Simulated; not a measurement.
# Fe2O4Ag2, PBE: a self-consistent calculation at fixed positions

Program: an electronic-structure code (development build), plane waves with its own PAW datasets. The cell is strained, with displaced atoms. It was generated, and needn't be a real material.

## Input

Lengths are in Å, energies in eV and positions fractional. Keys for the starting density, mixing and convergence are left out.

```yaml
crystal:
  lattice:
    - [1.493274, 2.574061, -0.001556]
    - [-1.524054, 2.591832, -0.004443]
    - [0.011776, -0.014127, 12.346241]
  atoms:
    - { symbol: Fe, position: [0.990425, 0.043988, 0.008649] }
    - { symbol: Fe, position: [0.008082, 0.984915, 0.491849] }
    - { symbol: O, position: [0.328399, 0.351693, 0.09446] }
    - { symbol: O, position: [0.663239, 0.667217, 0.583169] }
    - { symbol: O, position: [0.36174, 0.312569, 0.430682] }
    - { symbol: O, position: [0.675802, 0.704081, 0.913812] }
    - { symbol: Ag, position: [0.34079, 0.352598, 0.251334] }
    - { symbol: Ag, position: [0.635113, 0.682975, 0.749189] }
kpoints:
  mp_grid: { grid: [7, 7, 2], shift: [0.5, 0.5, 0.0] }
magnetization:
  spin_polarized: false
scf:
  occupations: { method: fermi_dirac }
  lower_state_search: "off"
hamiltonian:
  pseudopotentials: { kind: paw }
  xc: pbe
basis:
  ecutwfc: 420
```

## Result

- Free energy: -26407.1037 eV per cell, -3300.8880 eV per atom (its zero depends on the PAW datasets)
- Energy extrapolated to zero smearing: -26406.9438 eV per cell
- Valence electrons: 94
- k-points at the start of the run: 50
- Spin: not polarised

Electrons near each atom are the smooth valence density's integral over a sphere (radii in Å: Fe 1.40, O 0.95, Ag 1.40). The spheres may overlap, only waves up to 11 Å⁻¹ are summed, and the values aren't ionic charges.

| Atom | Electrons |
|---|---|
| Fe 1 | 15.90 |
| Fe 2 | 16.54 |
| O 3 | 5.67 |
| O 4 | 5.61 |
| O 5 | 5.71 |
| O 6 | 5.59 |
| Ag 7 | 18.21 |
| Ag 8 | 18.18 |

Long-wave Fourier components of the smooth valence density, as its integral over the cell times exp(-iG·r), in electrons:

| h k l | d, Å | Re | Im |
|---|---|---|---|
| 0 0 1 | 12.346 | -0.76 | -1.43 |
| 0 0 2 | 6.173 | 5.97 | -0.80 |
| 0 0 3 | 4.115 | -2.10 | -3.77 |
| 0 0 4 | 3.087 | 39.5 | 0.80 |
| 0 1 0 | 2.619 | 2.04 | -0.20 |
| 1 0 0 | 2.592 | -0.94 | -0.53 |
| 1 1 0 | 2.583 | 3.68 | -0.52 |
| 0 1 -1 | 2.563 | 25.8 | -4.25 |
| 0 1 1 | 2.560 | -26.0 | -1.37 |
| 1 0 1 | 2.537 | -22.9 | -1.10 |
| 1 0 -1 | 2.536 | 25.1 | 3.34 |
| 1 1 -1 | 2.529 | -27.3 | 0.29 |
| 1 1 1 | 2.527 | 25.8 | -4.74 |
| 0 0 5 | 2.469 | -2.50 | -5.50 |

This state isn't known to be the ground state.
